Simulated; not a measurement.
# Ba2HgSe4, r2SCAN: a self-consistent calculation at fixed positions

Program: an electronic-structure code (development build), plane waves with its own PAW datasets. The cell is a known structure type with other elements put in, at an estimated volume. It was generated, and needn't be a real material.

## Input

Lengths are in Å, energies in eV and positions fractional. Keys for the starting density, mixing and convergence are left out.

```yaml
crystal:
  lattice:
    - [0.0, 6.199289, 0.0]
    - [6.199289, 0.0, 0.0]
    - [3.099644, 3.099644, -5.832197]
  atoms:
    - { symbol: Ba, position: [0.75, 0.25, 0.5] }
    - { symbol: Hg, position: [0.0, 0.0, 0.0] }
    - { symbol: Se, position: [0.403, 0.413, 0.724] }
    - { symbol: Se, position: [0.587, 0.127, 0.276] }
    - { symbol: Se, position: [0.873, 0.863, 0.724] }
    - { symbol: Se, position: [0.137, 0.597, 0.276] }
    - { symbol: Ba, position: [0.5, 0.5, 0.0] }
kpoints:
  mp_grid: { grid: [4, 4, 3], shift: [0.0, 0.0, 0.0] }
magnetization:
  spin_polarized: false
scf:
  occupations: { method: fermi_dirac }
  lower_state_search: "off"
hamiltonian:
  pseudopotentials: { kind: paw }
  xc: r2scan
basis:
  ecutwfc: 500
```

## Result

- Free energy: -47667.9221 eV per cell, -6809.7032 eV per atom (its zero depends on the PAW datasets)
- Energy extrapolated to zero smearing: -47667.8164 eV per cell
- Valence electrons: 104
- k-points at the start of the run: 26
- Spin: not polarised

Electrons near each atom are the smooth valence density's integral over a sphere (radii in Å: Ba 1.40, Hg 1.40, Se 1.40). The spheres may overlap, only waves up to 11 Å⁻¹ are summed, and the values aren't ionic charges.

| Atom | Electrons |
|---|---|
| Ba 1 | 7.81 |
| Hg 2 | 18.40 |
| Se 3 | 15.16 |
| Se 4 | 15.16 |
| Se 5 | 15.16 |
| Se 6 | 15.16 |
| Ba 7 | 7.82 |

Long-wave Fourier components of the smooth valence density, as its integral over the cell times exp(-iG·r), in electrons:

| h k l | d, Å | Re | Im |
|---|---|---|---|
| 0 0 1 | 5.832 | 8.00 | 0.00 |
| 0 1 0 | 5.474 | 5.52 | -5.55 |
| 0 1 1 | 5.474 | 5.52 | 5.55 |
| 1 0 0 | 5.474 | 5.52 | 5.55 |
| 1 0 1 | 5.474 | 5.52 | -5.55 |
| 1 1 1 | 4.384 | 16.4 | 0.00 |
| 1 -1 0 | 4.384 | 16.4 | 0.00 |
| 1 1 0 | 3.504 | 22.8 | 46.6 |
| 1 -1 1 | 3.504 | 22.8 | 46.6 |
| 1 -1 -1 | 3.504 | 22.8 | -46.6 |
| 1 1 2 | 3.504 | 22.8 | -46.6 |
| 0 1 -1 | 3.294 | 14.3 | 4.77 |
| 1 0 -1 | 3.294 | 14.3 | -4.77 |
| 0 1 2 | 3.294 | 14.3 | -4.77 |

This state isn't known to be the ground state.
